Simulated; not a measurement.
# K2OsN2Cl4, LDA with spin-orbit coupling: a self-consistent calculation at fixed positions

Program: an electronic-structure code (development build), plane waves with its own PAW datasets. The cell is a known structure type with other elements put in, at an estimated volume. It was generated, and needn't be a real material.

## Input

Lengths are in Å, energies in eV and positions fractional. Keys for the starting density, mixing and convergence are left out.

```yaml
crystal:
  lattice:
    - [-3.466225, 3.466225, 4.339351]
    - [3.466225, -3.466225, 4.339351]
    - [3.466225, 3.466225, -4.339351]
  atoms:
    - { symbol: K, position: [0.75, 0.25, 0.5] }
    - { symbol: K, position: [0.25, 0.75, 0.5] }
    - { symbol: Os, position: [0.0, 0.0, 0.0] }
    - { symbol: "N", position: [0.1999, 0.1999, 0.0] }
    - { symbol: "N", position: [0.8001, 0.8001, 0.0] }
    - { symbol: Cl, position: [0.2406, 0.2406, 0.4812] }
    - { symbol: Cl, position: [0.2406, 0.7594, 0.0] }
    - { symbol: Cl, position: [0.7594, 0.7594, 0.5188] }
    - { symbol: Cl, position: [0.7594, 0.2406, 0.0] }
kpoints:
  mp_grid: { grid: [4, 4, 4], shift: [0.0, 0.0, 0.0] }
magnetization:
  noncollinear: true
  spin_orbit: true
scf:
  occupations: { method: fermi_dirac }
hamiltonian:
  pseudopotentials: { kind: paw_fr }
  xc: lda
basis:
  ecutwfc: 420
```

## Result

- Free energy: -19065.8191 eV per cell, -2118.4243 eV per atom (its zero depends on the PAW datasets)
- Energy extrapolated to zero smearing: -19065.6762 eV per cell
- Valence electrons: 72
- k-points at the start of the run: 13
- Spin: spinor wavefunctions, with every site's spin moment under 0.01 μB

Electrons near each atom are the smooth valence density's integral over a sphere (radii in Å: K 1.40, Os 1.40, N 1.02, Cl 1.28). The spheres may overlap, only waves up to 11 Å⁻¹ are summed, and the values aren't ionic charges.

| Atom | Electrons |
|---|---|
| K 1 | 7.80 |
| K 2 | 7.80 |
| Os 3 | 15.96 |
| N 4 | 4.77 |
| N 5 | 4.77 |
| Cl 6 | 6.21 |
| Cl 7 | 6.21 |
| Cl 8 | 6.21 |
| Cl 9 | 6.21 |

Long-wave Fourier components of the smooth valence density, as its integral over the cell times exp(-iG·r), in electrons:

| h k l | d, Å | Re | Im |
|---|---|---|---|
| 0 1 0 | 5.417 | 17.1 | 0.00 |
| 0 1 -1 | 5.417 | 17.1 | 0.00 |
| 1 0 0 | 5.417 | 17.1 | 0.00 |
| 1 0 -1 | 5.417 | 17.1 | 0.00 |
| 0 0 1 | 4.902 | 7.45 | 0.00 |
| 1 -1 0 | 4.902 | 7.45 | 0.00 |
| 1 1 -1 | 4.339 | 12.1 | 0.00 |
| 1 -1 1 | 3.466 | 12.2 | 0.00 |
| 1 -1 -1 | 3.466 | 12.2 | 0.00 |
| 0 2 -1 | 3.249 | 14.6 | 0.00 |
| 1 1 0 | 3.249 | 14.6 | 0.00 |
| 1 1 -2 | 3.249 | 14.6 | 0.00 |
| 2 0 -1 | 3.249 | 14.6 | 0.00 |
| 0 1 1 | 2.920 | 9.86 | 0.00 |

A later search on this cell and these settings reached a lower state, so the state above isn't the ground state.
